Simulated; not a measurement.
# Pb2CoTeO6, a composed functional: a self-consistent calculation at fixed positions

Program: an electronic-structure code (development build), plane waves with its own PAW datasets. The cell matches entry 2002812 of the Crystallography Open Database, at 0.975 times its volume per atom.

## Input

Lengths are in Å, energies in eV and positions fractional. Keys for the starting density, mixing and convergence are left out.

```yaml
crystal:
  lattice:
    - [-2.806871, 2.806871, 3.968323]
    - [2.806871, -2.806871, 3.968323]
    - [2.806871, 2.806871, -3.968323]
  atoms:
    - { symbol: Pb, position: [0.25, 0.75, 0.5] }
    - { symbol: Pb, position: [0.75, 0.25, 0.5] }
    - { symbol: Co, position: [0.0, 0.0, 0.0] }
    - { symbol: Te, position: [0.5, 0.5, 0.0] }
    - { symbol: O, position: [0.26145, 0.26145, 0.5229] }
    - { symbol: O, position: [0.26145, 0.73855, 0.0] }
    - { symbol: O, position: [0.73855, 0.73855, 0.4771] }
    - { symbol: O, position: [0.73855, 0.26145, 0.0] }
    - { symbol: O, position: [0.2596, 0.2596, 0.0] }
    - { symbol: O, position: [0.7404, 0.7404, 0.0] }
kpoints:
  mp_grid: { grid: [2, 2, 3], shift: [0, 0, 0] }
magnetization:
  spin_polarized: false
scf:
  occupations: { method: fermi_dirac, width: 0.0126 }
hamiltonian:
  pseudopotentials: { kind: paw }
  xc:
    exchange: hjs_pbesol
    correlation: pbesol
    exx: { coeff: 0.153, omega: 0.255 }
basis:
  ecutwfc: 420
```

## Result

The hybrid ran on the mesh above. Its free energy and density were then corrected to a 4×4×5 mesh, by adding the change that a PBEsol run showed between the two meshes.

- Free energy: -38941.6855 eV per cell, -3894.1685 eV per atom (its zero depends on the PAW datasets)
- Valence electrons: 97
- k-points at the start of the run: 6
- Spin: not polarised

Electrons near each atom are the smooth valence density's integral over a sphere (radii in Å: Pb 1.40, Co 1.39, Te 1.40, O 0.95). The spheres may overlap, only waves up to 11 Å⁻¹ are summed, and the values aren't ionic charges.

| Atom | Electrons |
|---|---|
| Pb 1 | 11.74 |
| Pb 2 | 11.74 |
| Co 3 | 16.60 |
| Te 4 | 15.65 |
| O 5 | 5.75 |
| O 6 | 5.75 |
| O 7 | 5.75 |
| O 8 | 5.75 |
| O 9 | 5.75 |
| O 10 | 5.75 |

Long-wave Fourier components of the smooth valence density, as its integral over the cell times exp(-iG·r), in electrons:

| h k l | d, Å | Re | Im |
|---|---|---|---|
| 0 1 0 | 4.583 | 0.37 | 0.00 |
| 0 1 -1 | 4.583 | 0.38 | 0.00 |
| 1 0 0 | 4.583 | 0.37 | 0.00 |
| 1 0 -1 | 4.583 | 0.38 | 0.00 |
| 0 0 1 | 3.970 | 16.7 | 0.00 |
| 1 -1 0 | 3.970 | 16.7 | 0.00 |
| 1 1 -1 | 3.968 | 16.7 | 0.00 |
| 1 -1 1 | 2.807 | 26.1 | 0.00 |
| 1 -1 -1 | 2.807 | 26.1 | 0.00 |
| 0 2 -1 | 2.806 | 26.0 | 0.00 |
| 1 1 0 | 2.806 | 26.0 | 0.00 |
| 1 1 -2 | 2.806 | 26.0 | 0.00 |
| 2 0 -1 | 2.806 | 26.0 | 0.00 |
| 2 -1 -1 | 2.394 | 4.18 | 0.00 |

This state isn't known to be the ground state.
